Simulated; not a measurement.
# IrSbBa2O6, PBE: a self-consistent calculation at fixed positions

Program: an electronic-structure code (development build), plane waves with its own PAW datasets. The cell is a known structure type with other elements put in, at an estimated volume. It was generated, and needn't be a real material.

## Input

Lengths are in Å, energies in eV and positions fractional. Keys for the starting density, mixing and convergence are left out.

```yaml
crystal:
  lattice:
    - [0.0, 3.99807058, 3.99807058]
    - [3.99807058, 0.0, 3.99807058]
    - [3.99807058, 3.99807058, 0.0]
  atoms:
    - { symbol: Ir, position: [0.0, 0.0, 0.0], spin: 4.0 }
    - { symbol: Sb, position: [0.5, 0.5, 0.5] }
    - { symbol: Ba, position: [0.25, 0.25, 0.25] }
    - { symbol: Ba, position: [0.75, 0.75, 0.75] }
    - { symbol: O, position: [0.74761944, 0.25238056, 0.25238056] }
    - { symbol: O, position: [0.25238056, 0.74761944, 0.74761944] }
    - { symbol: O, position: [0.25238056, 0.74761944, 0.25238056] }
    - { symbol: O, position: [0.74761944, 0.25238056, 0.74761944] }
    - { symbol: O, position: [0.25238056, 0.25238056, 0.74761944] }
    - { symbol: O, position: [0.74761944, 0.74761944, 0.25238056] }
kpoints:
  mp_grid: { grid: [4, 4, 4], shift: [0.0, 0.0, 0.0] }
magnetization:
  spin_polarized: true
scf:
  occupations: { method: gaussian, width: 0.0471 }
hamiltonian:
  pseudopotentials: { kind: paw }
  xc: pbe
basis:
  ecutwfc: 420
```

## Result

- Free energy: -33725.2501 eV per cell, -3372.5250 eV per atom (its zero depends on the PAW datasets)
- Energy extrapolated to zero smearing: -33725.2469 eV per cell
- Valence electrons: 88
- k-points at the start of the run: 8
- Spin: collinear
- Total spin moment of the cell: about 0.0 μB

Electrons near each atom are the smooth valence density's integral over a sphere (radii in Å: Ir 1.40, Sb 1.40, Ba 1.40, O 0.95). The spheres may overlap, only waves up to 11 Å⁻¹ are summed, and the values aren't ionic charges. The spin moments are the program's own, from other spheres that don't overlap.

| Atom | Electrons | Spin moment, μB |
|---|---|---|
| Ir 1 | 16.46 | 0.02 |
| Sb 2 | 14.01 | 0.00 |
| Ba 3 | 7.46 | 0.00 |
| Ba 4 | 7.46 | 0.00 |
| O 5 | 5.78 | 0.00 |
| O 6 | 5.78 | 0.00 |
| O 7 | 5.78 | 0.00 |
| O 8 | 5.78 | 0.00 |
| O 9 | 5.78 | 0.00 |
| O 10 | 5.78 | 0.00 |

Long-wave Fourier components of the smooth valence density, as its integral over the cell times exp(-iG·r), in electrons:

| h k l | d, Å | Re | Im |
|---|---|---|---|
| 0 0 1 | 4.617 | 1.34 | 0.00 |
| 0 1 0 | 4.617 | 1.34 | 0.00 |
| 1 0 0 | 4.617 | 1.34 | 0.00 |
| 1 1 1 | 4.617 | 1.34 | 0.00 |
| 0 1 1 | 3.998 | 22.5 | 0.00 |
| 1 0 1 | 3.998 | 22.5 | 0.00 |
| 1 1 0 | 3.998 | 22.5 | 0.00 |
| 1 2 1 | 2.827 | 15.0 | 0.00 |
| 2 1 1 | 2.827 | 15.0 | 0.00 |
| 0 1 -1 | 2.827 | 15.0 | 0.00 |
| 1 0 -1 | 2.827 | 15.0 | 0.00 |
| 1 1 2 | 2.827 | 15.0 | 0.00 |
| 1 -1 0 | 2.827 | 15.0 | 0.00 |
| 0 1 2 | 2.411 | 0.64 | 0.00 |

This state isn't known to be the ground state.
